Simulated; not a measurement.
# PLiS4Eu, PBE: a self-consistent calculation at fixed positions

Program: an electronic-structure code (development build), plane waves with its own PAW datasets. The cell is a known structure type with other elements put in, at an estimated volume. It was generated, and needn't be a real material.

## Input

Lengths are in Å, energies in eV and positions fractional. Keys for the starting density, mixing and convergence are left out.

```yaml
crystal:
  lattice:
    - [0.0, 6.04132135, 0.0]
    - [6.04132135, 0.0, 0.0]
    - [3.02066118, 3.02066118, -4.69260527]
  atoms:
    - { symbol: P, position: [0.75, 0.25, 0.5] }
    - { symbol: Li, position: [0.5, 0.5, 0.0] }
    - { symbol: S, position: [0.412, 0.9223, 0.7304] }
    - { symbol: S, position: [0.0777, 0.1424, 0.2696] }
    - { symbol: S, position: [0.8576, 0.3473, 0.7304] }
    - { symbol: S, position: [0.6527, 0.588, 0.2696] }
    - { symbol: Eu, position: [0.0, 0.0, 0.0] }
kpoints:
  mp_grid: { grid: [4, 4, 4], shift: [0.0, 0.0, 0.0] }
magnetization:
  spin_polarized: true
scf:
  occupations: { method: fermi_dirac }
hamiltonian:
  pseudopotentials: { kind: paw }
  xc: pbe
basis:
  ecutwfc: 420
```

## Result

- Free energy: -13340.1637 eV per cell, -1905.7377 eV per atom (its zero depends on the PAW datasets)
- Energy extrapolated to zero smearing: -13340.1003 eV per cell
- Valence electrons: 49
- k-points at the start of the run: 14
- Spin: collinear
- Total spin moment of the cell: about 6.8 μB

Electrons near each atom are the smooth valence density's integral over a sphere (radii in Å: P 1.39, Li 1.40, S 1.32, Eu 1.40). The spheres may overlap, only waves up to 11 Å⁻¹ are summed, and the values aren't ionic charges. The spin moments are the program's own, from other spheres that don't overlap.

| Atom | Electrons | Spin moment, μB |
|---|---|---|
| P 1 | 5.02 | 0.04 |
| Li 2 | 2.65 | 0.00 |
| S 3 | 5.48 | 0.00 |
| S 4 | 5.48 | 0.00 |
| S 5 | 5.48 | 0.00 |
| S 6 | 5.48 | 0.00 |
| Eu 7 | 15.19 | 6.36 |

Long-wave Fourier components of the smooth valence density, as its integral over the cell times exp(-iG·r), in electrons:

| h k l | d, Å | Re | Im |
|---|---|---|---|
| 0 1 0 | 5.080 | 11.5 | -6.03 |
| 0 1 1 | 5.080 | 11.5 | 6.03 |
| 1 0 0 | 5.080 | 11.5 | 6.03 |
| 1 0 1 | 5.080 | 11.5 | -6.03 |
| 0 0 1 | 4.693 | 10.0 | 0.00 |
| 1 1 1 | 4.272 | 11.2 | 0.00 |
| 1 -1 0 | 4.272 | 11.2 | 0.00 |
| 1 1 2 | 3.159 | 13.9 | 11.0 |
| 1 -1 -1 | 3.159 | 13.9 | 11.0 |
| 1 1 0 | 3.159 | 13.9 | -11.0 |
| 1 -1 1 | 3.159 | 13.9 | -11.0 |
| 0 2 1 | 3.021 | 3.50 | 0.00 |
| 2 0 1 | 3.021 | 3.50 | 0.00 |
| 0 1 2 | 2.778 | 7.07 | -0.11 |

This state isn't known to be the ground state.
